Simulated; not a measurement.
# CoFe, revPBE: a self-consistent calculation at fixed positions

Program: an electronic-structure code (development build), plane waves with its own PAW datasets. The cell is a known structure type with other elements put in, at an estimated volume, with no exact symmetry. It was generated, and needn't be a real material.

## Input

Lengths are in Å, energies in eV and positions fractional. Keys for the starting density, mixing and convergence are left out.

```yaml
crystal:
  lattice:
    - [2.50735115, -0.18431339, 0.03425005]
    - [-0.05810411, 2.64232761, -0.08331341]
    - [0.00689452, -0.08405926, 3.35340888]
  atoms:
    - { symbol: Co, position: [0.019066883, 0.98118052, 0.982530508], spin: 1.93, spin_axis: [0.0, 0.0, 1.0] }
    - { symbol: Fe, position: [0.511152799, 0.4885097, 0.493365183], spin: 2.58, spin_axis: [0.99934, 0.0, 0.03629] }
kpoints:
  mp_grid: { grid: [7, 7, 5], shift: [0.0, 0.0, 0.5] }
magnetization:
  noncollinear: true
  spin_orbit: false
scf:
  occupations: { method: fermi_dirac, width: 0.1334 }
hamiltonian:
  pseudopotentials: { kind: paw }
  xc: revpbe
basis:
  ecutwfc: 420
```

## Result

The moments were held by a constraint that the input above leaves out: spin_locking {"lock_directions": true}.

- Free energy: -9613.2037 eV per cell, -4806.6019 eV per atom (its zero depends on the PAW datasets)
- Energy extrapolated to zero smearing: -9613.1017 eV per cell
- Valence electrons: 33
- k-points at the start of the run: 123
- Spin: spinor wavefunctions
- Total spin moment of the cell: about (2.2, 0.0, 0.7) μB

Electrons near each atom are the smooth valence density's integral over a sphere (radii in Å: Co 1.39, Fe 1.40). The spheres may overlap, only waves up to 11 Å⁻¹ are summed, and the values aren't ionic charges. The spin moments are the program's own, under a smooth weight round each atom that overlaps its neighbours', so an atom can show some of a neighbour's spin and they needn't add up to the total.

| Atom | Electrons | Spin moment (x, y, z), μB |
|---|---|---|
| Co 1 | 17.12 | 0.05, 0.00, 0.60 |
| Fe 2 | 16.05 | 2.18, 0.00, 0.08 |

Long-wave Fourier components of the smooth valence density, as its integral over the cell times exp(-iG·r), in electrons:

| h k l | d, Å | Re | Im |
|---|---|---|---|
| 0 0 1 | 3.349 | 1.09 | 0.96 |
| 0 1 0 | 2.628 | 1.14 | 0.63 |
| 1 0 0 | 2.503 | 1.15 | -0.65 |
| 0 1 -1 | 2.125 | 18.9 | 0.35 |
| 1 0 1 | 2.017 | 18.0 | -0.34 |
| 0 1 1 | 2.014 | 17.7 | 3.12 |
| 1 0 -1 | 1.993 | 17.5 | -3.09 |
| 1 -1 0 | 1.905 | 16.7 | -3.28 |
| 1 1 0 | 1.732 | 15.4 | 0.00 |
| 1 -1 1 | 1.692 | 1.13 | -0.34 |
| 0 0 2 | 1.674 | 14.7 | 2.32 |
| 1 -1 -1 | 1.622 | 0.80 | -1.43 |
| 1 1 -1 | 1.556 | 1.11 | -0.57 |
| 1 1 1 | 1.521 | 1.11 | 0.51 |
